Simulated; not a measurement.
# F6Cr2Cs2, a composed functional: a self-consistent calculation at fixed positions

Program: an electronic-structure code (development build), plane waves with its own PAW datasets. The cell is a known structure type with other elements put in, then strained and with its atoms displaced. It was generated, and needn't be a real material.

## Input

Lengths are in Å, energies in eV and positions fractional. Keys for the starting density, mixing and convergence are left out.

```yaml
crystal:
  lattice:
    - [3.131404, 5.433301, -0.011513]
    - [-3.135312, 5.435558, -0.02064]
    - [0.007825, -0.015916, 5.325205]
  atoms:
    - { symbol: F, position: [0.188903, 0.650463, 0.275348] }
    - { symbol: F, position: [0.313603, 0.842714, 0.792227] }
    - { symbol: F, position: [0.154364, 0.166906, 0.263294] }
    - { symbol: F, position: [0.809059, 0.34737, 0.739043] }
    - { symbol: F, position: [0.706869, 0.137556, 0.268616] }
    - { symbol: F, position: [0.838712, 0.832171, 0.787558] }
    - { symbol: Cr, position: [0.022289, 0.975651, 0.97559] }
    - { symbol: Cr, position: [0.998654, 0.002215, 0.468537] }
    - { symbol: Cs, position: [0.302486, 0.344634, 0.735702] }
    - { symbol: Cs, position: [0.67976, 0.658282, 0.239228] }
kpoints:
  mp_grid: { grid: [4, 4, 4], shift: [0.0, 0.5, 0.0] }
magnetization:
  spin_polarized: false
scf:
  occupations: { method: fermi_dirac }
  lower_state_search: "off"
hamiltonian:
  pseudopotentials: { kind: paw }
  xc: { exchange: r2scan, correlation: pbe }
basis:
  ecutwfc: 500
```

## Result

- Free energy: -22998.2492 eV per cell, -2299.8249 eV per atom (its zero depends on the PAW datasets)
- Energy extrapolated to zero smearing: -22998.0425 eV per cell
- Valence electrons: 88
- k-points at the start of the run: 32
- Spin: not polarised

Electrons near each atom are the smooth valence density's integral over a sphere (radii in Å: F 0.96, Cr 1.40, Cs 1.40). The spheres may overlap, only waves up to 11 Å⁻¹ are summed, and the values aren't ionic charges.

| Atom | Electrons |
|---|---|
| F 1 | 6.71 |
| F 2 | 6.76 |
| F 3 | 6.72 |
| F 4 | 6.69 |
| F 5 | 6.75 |
| F 6 | 6.72 |
| Cr 7 | 13.30 |
| Cr 8 | 13.23 |
| Cs 9 | 6.71 |
| Cs 10 | 6.71 |

Long-wave Fourier components of the smooth valence density, as its integral over the cell times exp(-iG·r), in electrons:

| h k l | d, Å | Re | Im |
|---|---|---|---|
| 1 1 0 | 5.434 | 25.5 | -0.32 |
| 0 1 0 | 5.431 | 23.7 | 2.16 |
| 1 0 0 | 5.427 | 26.9 | -1.32 |
| 0 0 1 | 5.325 | 0.41 | -0.80 |
| 1 1 -1 | 3.815 | -2.70 | -0.10 |
| 0 1 -1 | 3.813 | 4.70 | 6.80 |
| 1 0 -1 | 3.802 | 1.29 | 0.12 |
| 1 0 1 | 3.800 | -2.30 | -1.95 |
| 1 1 1 | 3.792 | 1.59 | -1.99 |
| 0 1 1 | 3.792 | -1.31 | 4.12 |
| 1 2 0 | 3.137 | 14.2 | 1.79 |
| 2 1 0 | 3.135 | 14.5 | -0.12 |
| 1 -1 0 | 3.133 | 14.8 | -0.59 |
| 2 2 0 | 2.717 | 1.56 | -0.42 |

This state isn't known to be the ground state.
